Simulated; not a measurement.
# P2I4, a composed functional: a self-consistent calculation at fixed positions

Program: an electronic-structure code (development build), plane waves with its own PAW datasets. The cell is strained, with displaced atoms. It was generated, and needn't be a real material.

## Input

Lengths are in Å, energies in eV and positions fractional. Keys for the starting density, mixing and convergence are left out.

```yaml
crystal:
  lattice:
    - [4.680941, 0.006371, 0.053734]
    - [1.06672, 7.150584, 0.055374]
    - [2.229636, 0.967092, 7.201932]
  atoms:
    - { symbol: P, position: [0.639096, 0.158647, 0.944235] }
    - { symbol: P, position: [0.414577, 0.820897, 0.043722] }
    - { symbol: I, position: [0.457056, 0.224994, 0.623076] }
    - { symbol: I, position: [0.571301, 0.783461, 0.3366] }
    - { symbol: I, position: [0.17459, 0.314563, 0.185996] }
    - { symbol: I, position: [0.856416, 0.72586, 0.770587] }
kpoints:
  mp_grid: { grid: [2, 2, 2], shift: [0, 0, 0] }
magnetization:
  spin_polarized: false
scf:
  occupations: { method: fermi_dirac }
hamiltonian:
  pseudopotentials: { kind: paw }
  xc:
    exchange: pbe
    correlation: pbe
    exx: { coeff: 0.344, omega: 0.16 }
basis:
  ecutwfc: 420
```

## Result

The hybrid ran on the mesh above. Its free energy and density were then corrected to a 4×3×3 mesh, by adding the change that a PBE run showed between the two meshes.

- Free energy: -31588.8614 eV per cell, -5264.8102 eV per atom (its zero depends on the PAW datasets)
- Valence electrons: 78
- k-points at the start of the run: 8
- Spin: not polarised

Electrons near each atom are the smooth valence density's integral over a sphere (radii in Å: P 1.39, I 1.40). The spheres may overlap, only waves up to 11 Å⁻¹ are summed, and the values aren't ionic charges.

| Atom | Electrons |
|---|---|
| P 1 | 3.90 |
| P 2 | 4.09 |
| I 3 | 14.99 |
| I 4 | 15.06 |
| I 5 | 15.02 |
| I 6 | 15.05 |

Long-wave Fourier components of the smooth valence density, as its integral over the cell times exp(-iG·r), in electrons:

| h k l | d, Å | Re | Im |
|---|---|---|---|
| 0 0 1 | 7.170 | -3.18 | -0.97 |
| 0 1 0 | 7.080 | 1.19 | 1.11 |
| 0 1 1 | 5.429 | -4.75 | 2.16 |
| 0 1 -1 | 4.720 | -0.14 | -2.23 |
| 1 0 0 | 4.436 | -14.7 | 1.49 |
| 1 0 1 | 4.373 | -0.36 | 0.81 |
| 1 1 1 | 4.072 | -22.6 | 1.06 |
| 1 1 0 | 3.944 | -34.5 | 6.56 |
| 1 -1 0 | 3.598 | 15.2 | 1.20 |
| 0 0 2 | 3.585 | -20.7 | -6.45 |
| 0 2 0 | 3.540 | -42.2 | 5.72 |
| 1 -1 1 | 3.446 | 31.5 | 4.93 |
| 0 1 2 | 3.394 | -23.6 | -5.31 |
| 1 0 -1 | 3.366 | 25.2 | -6.01 |

This state isn't known to be the ground state.
